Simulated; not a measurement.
# ReF6CuSr2, a composed functional: a self-consistent calculation at fixed positions

Program: an electronic-structure code (development build), plane waves with its own PAW datasets. The cell is a known structure type with other elements put in, at an estimated volume. It was generated, and needn't be a real material.

## Input

Lengths are in Å, energies in eV and positions fractional. Keys for the starting density, mixing and convergence are left out.

```yaml
crystal:
  lattice:
    - [0.0, 5.7533146, 0.0]
    - [5.7533146, 0.0, 0.0]
    - [2.8766568, 2.8766568, -4.09139066]
  atoms:
    - { symbol: Re, position: [0.0, 0.0, 0.0] }
    - { symbol: F, position: [0.2466, 0.2466, 0.0] }
    - { symbol: F, position: [0.2466, 0.7534, 0.0] }
    - { symbol: F, position: [0.7534, 0.7534, 0.0] }
    - { symbol: F, position: [0.7534, 0.2466, 0.0] }
    - { symbol: Cu, position: [0.5, 0.5, 0.0] }
    - { symbol: F, position: [0.2471, 0.2471, 0.5058] }
    - { symbol: F, position: [0.7529, 0.7529, 0.4942] }
    - { symbol: Sr, position: [0.75, 0.25, 0.5] }
    - { symbol: Sr, position: [0.25, 0.75, 0.5] }
kpoints:
  mp_grid: { grid: [4, 4, 5], shift: [0.0, 0.0, 0.5] }
magnetization:
  spin_polarized: false
scf:
  occupations: { method: fermi_dirac, width: 0.0925 }
  lower_state_search: "off"
hamiltonian:
  pseudopotentials: { kind: paw }
  xc: { exchange: slater, correlation: pbe }
basis:
  ecutwfc: 420
```

## Result

- Free energy: -28554.8536 eV per cell, -2855.4854 eV per atom (its zero depends on the PAW datasets)
- Energy extrapolated to zero smearing: -28554.7514 eV per cell
- Valence electrons: 96
- k-points at the start of the run: 27
- Spin: not polarised

Electrons near each atom are the smooth valence density's integral over a sphere (radii in Å: Re 1.40, F 0.96, Cu 1.40, Sr 1.40). The spheres may overlap, only waves up to 11 Å⁻¹ are summed, and the values aren't ionic charges.

| Atom | Electrons |
|---|---|
| Re 1 | 14.38 |
| F 2 | 6.70 |
| F 3 | 6.70 |
| F 4 | 6.70 |
| F 5 | 6.70 |
| Cu 6 | 18.90 |
| F 7 | 6.70 |
| F 8 | 6.70 |
| Sr 9 | 7.95 |
| Sr 10 | 7.95 |

Long-wave Fourier components of the smooth valence density, as its integral over the cell times exp(-iG·r), in electrons:

| h k l | d, Å | Re | Im |
|---|---|---|---|
| 0 1 0 | 4.706 | -4.53 | 0.00 |
| 0 1 1 | 4.706 | -4.53 | 0.00 |
| 1 0 0 | 4.706 | -4.53 | 0.00 |
| 1 0 1 | 4.706 | -4.53 | 0.00 |
| 0 0 1 | 4.091 | 26.9 | 0.00 |
| 1 -1 0 | 4.068 | 26.9 | 0.00 |
| 1 1 1 | 4.068 | 26.9 | 0.00 |
| 1 1 0 | 2.885 | 20.5 | 0.00 |
| 1 -1 1 | 2.885 | 20.5 | 0.00 |
| 1 -1 -1 | 2.885 | 20.5 | 0.00 |
| 1 1 2 | 2.885 | 20.5 | 0.00 |
| 0 2 1 | 2.877 | 20.5 | 0.00 |
| 2 0 1 | 2.877 | 20.5 | 0.00 |
| 0 1 -1 | 2.465 | -6.82 | 0.00 |

This state isn't known to be the ground state.
